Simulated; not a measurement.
# As4Er2Ni8, PBE: a self-consistent calculation at fixed positions

Program: an electronic-structure code (development build), plane waves with its own PAW datasets. The cell is strained, with displaced atoms. It was generated, and needn't be a real material.

## Input

Lengths are in Å, energies in eV and positions fractional. Keys for the starting density, mixing and convergence are left out.

```yaml
crystal:
  lattice:
    - [7.128791, -0.002984, 0.001583]
    - [-0.002984, 7.163298, -0.219913]
    - [0.000824, -0.114503, 3.686081]
  atoms:
    - { symbol: As, position: [0.21819, 0.779271, 0.943952] }
    - { symbol: As, position: [0.730281, 0.725033, 0.509339] }
    - { symbol: As, position: [0.784689, 0.190766, 0.011061] }
    - { symbol: As, position: [0.304683, 0.285016, 0.49573] }
    - { symbol: Er, position: [0.022856, 0.989829, 0.518649] }
    - { symbol: Er, position: [0.504568, 0.509681, 0.00083] }
    - { symbol: Ni, position: [0.359025, 0.095791, 0.978131] }
    - { symbol: Ni, position: [0.410777, 0.86346, 0.531721] }
    - { symbol: Ni, position: [0.638246, 0.901943, 0.974101] }
    - { symbol: Ni, position: [0.608411, 0.177376, 0.545531] }
    - { symbol: Ni, position: [0.840947, 0.405111, 0.480857] }
    - { symbol: Ni, position: [0.905235, 0.677754, 0.011526] }
    - { symbol: Ni, position: [0.138395, 0.579104, 0.463796] }
    - { symbol: Ni, position: [0.116627, 0.335399, 0.986559] }
kpoints:
  mp_grid: { grid: [3, 3, 5], shift: [0.0, 0.0, 0.0] }
magnetization:
  spin_polarized: false
scf:
  occupations: { method: fermi_dirac }
  lower_state_search: "off"
hamiltonian:
  pseudopotentials: { kind: paw }
  xc: pbe
basis:
  ecutwfc: 420
```

## Result

- Free energy: -90320.6512 eV per cell, -6451.4751 eV per atom (its zero depends on the PAW datasets)
- Energy extrapolated to zero smearing: -90320.0157 eV per cell
- Valence electrons: 248
- k-points at the start of the run: 23
- Spin: not polarised

Electrons near each atom are the smooth valence density's integral over a sphere (radii in Å: As 1.40, Er 1.40, Ni 1.38). The spheres may overlap, only waves up to 11 Å⁻¹ are summed, and the values aren't ionic charges.

| Atom | Electrons |
|---|---|
| As 1 | 14.73 |
| As 2 | 14.77 |
| As 3 | 14.73 |
| As 4 | 14.71 |
| Er 5 | 20.24 |
| Er 6 | 20.21 |
| Ni 7 | 18.14 |
| Ni 8 | 18.12 |
| Ni 9 | 18.23 |
| Ni 10 | 18.27 |
| Ni 11 | 17.92 |
| Ni 12 | 18.14 |
| Ni 13 | 17.96 |
| Ni 14 | 17.95 |

Long-wave Fourier components of the smooth valence density, as its integral over the cell times exp(-iG·r), in electrons:

| h k l | d, Å | Re | Im |
|---|---|---|---|
| 0 1 0 | 7.153 | 3.71 | 0.40 |
| 1 0 0 | 7.129 | -3.29 | -0.70 |
| 1 -1 0 | 5.051 | -17.6 | -5.59 |
| 1 1 0 | 5.047 | -23.0 | 4.53 |
| 0 0 1 | 3.681 | 0.39 | 12.0 |
| 0 2 0 | 3.576 | -10.8 | 3.65 |
| 2 0 0 | 3.564 | -5.72 | -4.13 |
| 0 1 -1 | 3.358 | -1.15 | -10.1 |
| 1 0 1 | 3.271 | -8.36 | -10.3 |
| 1 0 -1 | 3.270 | -13.9 | 7.22 |
| 1 -2 0 | 3.198 | -8.46 | -5.11 |
| 1 2 0 | 3.196 | 5.39 | -9.21 |
| 0 1 1 | 3.194 | -3.97 | 16.8 |
| 2 -1 0 | 3.191 | 1.12 | -5.25 |

This state isn't known to be the ground state.
